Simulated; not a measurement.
# WK2Br6, r2SCAN: a self-consistent calculation at fixed positions

Program: an electronic-structure code (development build), plane waves with its own PAW datasets. The cell is a known structure type with other elements put in, at an estimated volume. It was generated, and needn't be a real material.

## Input

Lengths are in Å, energies in eV and positions fractional. Keys for the starting density, mixing and convergence are left out.

```yaml
crystal:
  lattice:
    - [0.0, 5.163607, 5.163607]
    - [5.163607, 0.0, 5.163607]
    - [5.163607, 5.163607, 0.0]
  atoms:
    - { symbol: W, position: [0.0, 0.0, 0.0] }
    - { symbol: K, position: [0.25, 0.25, 0.25] }
    - { symbol: K, position: [0.75, 0.75, 0.75] }
    - { symbol: Br, position: [0.237, 0.763, 0.763] }
    - { symbol: Br, position: [0.763, 0.237, 0.763] }
    - { symbol: Br, position: [0.763, 0.237, 0.237] }
    - { symbol: Br, position: [0.237, 0.763, 0.237] }
    - { symbol: Br, position: [0.763, 0.763, 0.237] }
    - { symbol: Br, position: [0.237, 0.237, 0.763] }
kpoints:
  mp_grid: { grid: [3, 3, 3], shift: [0.0, 0.0, 0.0] }
magnetization:
  spin_polarized: false
scf:
  occupations: { method: fermi_dirac }
  lower_state_search: "off"
hamiltonian:
  pseudopotentials: { kind: paw }
  xc: r2scan
basis:
  ecutwfc: 500
```

## Result

- Free energy: -30249.6244 eV per cell, -3361.0694 eV per atom (its zero depends on the PAW datasets)
- Energy extrapolated to zero smearing: -30249.4992 eV per cell
- Valence electrons: 74
- k-points at the start of the run: 4
- Spin: not polarised

Electrons near each atom are the smooth valence density's integral over a sphere (radii in Å: W 1.40, K 1.40, Br 1.40). The spheres may overlap, only waves up to 11 Å⁻¹ are summed, and the values aren't ionic charges.

| Atom | Electrons |
|---|---|
| W 1 | 12.56 |
| K 2 | 7.78 |
| K 3 | 7.78 |
| Br 4 | 6.20 |
| Br 5 | 6.20 |
| Br 6 | 6.20 |
| Br 7 | 6.20 |
| Br 8 | 6.20 |
| Br 9 | 6.20 |

Long-wave Fourier components of the smooth valence density, as its integral over the cell times exp(-iG·r), in electrons:

| h k l | d, Å | Re | Im |
|---|---|---|---|
| 0 0 1 | 5.962 | 14.3 | 0.00 |
| 0 1 0 | 5.962 | 14.3 | 0.00 |
| 1 0 0 | 5.962 | 14.3 | 0.00 |
| 1 1 1 | 5.962 | 14.3 | 0.00 |
| 0 1 1 | 5.164 | 7.48 | 0.00 |
| 1 0 1 | 5.164 | 7.48 | 0.00 |
| 1 1 0 | 5.164 | 7.48 | 0.00 |
| 0 1 -1 | 3.651 | 12.8 | 0.00 |
| 1 0 -1 | 3.651 | 12.8 | 0.00 |
| 1 1 2 | 3.651 | 12.8 | 0.00 |
| 1 2 1 | 3.651 | 12.8 | 0.00 |
| 1 -1 0 | 3.651 | 12.8 | 0.00 |
| 2 1 1 | 3.651 | 12.8 | 0.00 |
| 0 1 2 | 3.114 | 7.08 | 0.00 |

This state isn't known to be the ground state.
